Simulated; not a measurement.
# Hf4Si4Pd4, PBE: a self-consistent calculation at fixed positions

Program: an electronic-structure code (development build), plane waves with its own PAW datasets. The cell is strained, with displaced atoms. It was generated, and needn't be a real material.

## Input

Lengths are in Å, energies in eV and positions fractional. Keys for the starting density, mixing and convergence are left out.

```yaml
crystal:
  lattice:
    - [6.72998, 0.075453, -0.068723]
    - [0.044491, 3.954082, 0.061878]
    - [-0.079131, 0.120833, 7.672394]
  atoms:
    - { symbol: Hf, position: [0.020726, 0.274415, 0.172388] }
    - { symbol: Hf, position: [0.477899, 0.777001, 0.667385] }
    - { symbol: Hf, position: [0.538245, 0.229667, 0.30249] }
    - { symbol: Hf, position: [0.952668, 0.733482, 0.827573] }
    - { symbol: Si, position: [0.762225, 0.197947, 0.634159] }
    - { symbol: Si, position: [0.719013, 0.759062, 0.133484] }
    - { symbol: Si, position: [0.277448, 0.273343, 0.884023] }
    - { symbol: Si, position: [0.237405, 0.732821, 0.359719] }
    - { symbol: Pd, position: [0.12599, 0.280181, 0.553643] }
    - { symbol: Pd, position: [0.350998, 0.724951, 0.068368] }
    - { symbol: Pd, position: [0.622831, 0.29193, 0.934105] }
    - { symbol: Pd, position: [0.86522, 0.758679, 0.458327] }
kpoints:
  mp_grid: { grid: [3, 5, 3], shift: [0.5, 0.0, 0.0] }
magnetization:
  spin_polarized: false
scf:
  occupations: { method: fermi_dirac }
  lower_state_search: "off"
hamiltonian:
  pseudopotentials: { kind: paw }
  xc: pbe
basis:
  ecutwfc: 420
```

## Result

- Free energy: -93329.5570 eV per cell, -7777.4631 eV per atom (its zero depends on the PAW datasets)
- Energy extrapolated to zero smearing: -93329.5013 eV per cell
- Valence electrons: 192
- k-points at the start of the run: 23
- Spin: not polarised

Electrons near each atom are the smooth valence density's integral over a sphere (radii in Å: Hf 1.40, Si 1.40, Pd 1.40). The spheres may overlap, only waves up to 11 Å⁻¹ are summed, and the values aren't ionic charges.

| Atom | Electrons |
|---|---|
| Hf 1 | 23.89 |
| Hf 2 | 23.88 |
| Hf 3 | 23.96 |
| Hf 4 | 23.90 |
| Si 5 | 3.81 |
| Si 6 | 3.70 |
| Si 7 | 3.69 |
| Si 8 | 3.68 |
| Pd 9 | 17.44 |
| Pd 10 | 17.65 |
| Pd 11 | 17.60 |
| Pd 12 | 17.54 |

Long-wave Fourier components of the smooth valence density, as the integral over the cell of the density times exp(-iG·r), in electrons:

| h k l | d, Å | Re | Im |
|---|---|---|---|
| 0 0 1 | 7.668 | 1.74 | -1.26 |
| 1 0 0 | 6.728 | -0.06 | 5.06 |
| 1 0 -1 | 5.111 | 2.75 | -2.01 |
| 1 0 1 | 5.005 | -4.84 | -0.01 |
| 0 1 0 | 3.952 | -6.60 | 0.63 |
| 0 0 2 | 3.834 | -8.08 | -7.01 |
| 0 1 1 | 3.559 | -53.6 | -3.47 |
| 0 1 -1 | 3.468 | 36.4 | -3.65 |
| 1 1 0 | 3.442 | -8.56 | 2.72 |
| 1 -1 0 | 3.374 | -7.09 | 2.27 |
| 2 0 0 | 3.364 | 57.0 | 1.35 |
| 1 0 -2 | 3.362 | 36.7 | -5.58 |
| 1 0 2 | 3.301 | -23.6 | -1.74 |
| 1 1 1 | 3.160 | 29.6 | -4.15 |

This state isn't known to be the ground state.
